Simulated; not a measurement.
# CrTe2Os3, PBE: a self-consistent calculation at fixed positions

Program: an electronic-structure code (development build), plane waves with its own PAW datasets. The cell is a known structure type with other elements put in, then strained and with its atoms displaced. It was generated, and needn't be a real material.

## Input

Lengths are in Å, energies in eV and positions fractional. Keys for the starting density, mixing and convergence are left out.

```yaml
crystal:
  lattice:
    - [6.31636, -0.131222, -0.115822]
    - [-3.271821, 5.54933, -0.02601]
    - [-0.062409, -0.052215, 3.506386]
  atoms:
    - { symbol: Cr, position: [0.003515, 0.017543, 0.996655], spin: 3, spin_axis: [1.0, 0.0, 0.0] }
    - { symbol: Te, position: [0.340421, 0.695025, 0.960703] }
    - { symbol: Te, position: [0.688267, 0.373887, 0.96729] }
    - { symbol: Os, position: [0.496849, 0.998772, 0.526075], spin: 2, spin_axis: [-0.5, 0.86602, 0.0] }
    - { symbol: Os, position: [0.476945, 0.516323, 0.527566], spin: 2, spin_axis: [-0.49999, -0.86603, 0.0] }
    - { symbol: Os, position: [0.99946, 0.512942, 0.531384], spin: 2, spin_axis: [1.0, 1.0e-05, 0.0] }
kpoints:
  mp_grid: { grid: [4, 4, 5], shift: [0.0, 0.0, 0.5] }
magnetization:
  noncollinear: true
  spin_orbit: false
scf:
  occupations: { method: cold, width: 0.125 }
hamiltonian:
  pseudopotentials: { kind: paw }
  xc: pbe
basis:
  ecutwfc: 420
```

## Result

- Free energy: -51480.0866 eV per cell, -8580.0144 eV per atom (its zero depends on the PAW datasets)
- Energy extrapolated to zero smearing: -51480.0898 eV per cell
- Valence electrons: 94
- k-points at the start of the run: 42
- Spin: spinor wavefunctions
- Total spin moment of the cell: about (4.4, 0.0, 0.0) μB

Electrons near each atom are the smooth valence density's integral over a sphere (radii in Å: Cr 1.40, Te 1.40, Os 1.40). The spheres may overlap, only waves up to 11 Å⁻¹ are summed, and the values aren't ionic charges. The spin moments are the program's own, under a smooth weight round each atom that overlaps its neighbours', so an atom can show some of a neighbour's spin and they needn't add up to the total.

| Atom | Electrons | Spin moment (x, y, z), μB |
|---|---|---|
| Cr 1 | 12.58 | 3.66, -0.01, 0.00 |
| Te 2 | 15.11 | 0.00, 0.00, 0.00 |
| Te 3 | 14.74 | 0.00, 0.00, 0.00 |
| Os 4 | 15.14 | -0.03, 0.00, 0.00 |
| Os 5 | 15.08 | 0.00, 0.00, 0.00 |
| Os 6 | 15.35 | -0.02, 0.00, 0.00 |

Long-wave Fourier components of the smooth valence density, as its integral over the cell times exp(-iG·r), in electrons:

| h k l | d, Å | Re | Im |
|---|---|---|---|
| 1 -1 0 | 5.570 | -15.0 | 1.40 |
| 0 1 0 | 5.478 | -14.9 | 4.26 |
| 1 0 0 | 5.370 | -13.1 | -1.33 |
| 0 0 1 | 3.503 | -0.30 | 10.7 |
| 1 -2 0 | 3.220 | 18.8 | 6.81 |
| 2 -1 0 | 3.155 | 20.1 | -2.94 |
| 1 1 0 | 3.104 | 18.2 | -6.26 |
| 1 0 -1 | 2.999 | 9.48 | 5.13 |
| 0 1 -1 | 2.994 | 9.75 | 3.06 |
| 1 -1 -1 | 2.988 | 9.65 | 1.99 |
| 1 -1 1 | 2.943 | 8.94 | -5.42 |
| 0 1 1 | 2.910 | 7.34 | -4.51 |
| 1 0 1 | 2.873 | 9.98 | -0.97 |
| 2 -2 0 | 2.785 | 24.7 | 5.12 |

This state isn't known to be the ground state.
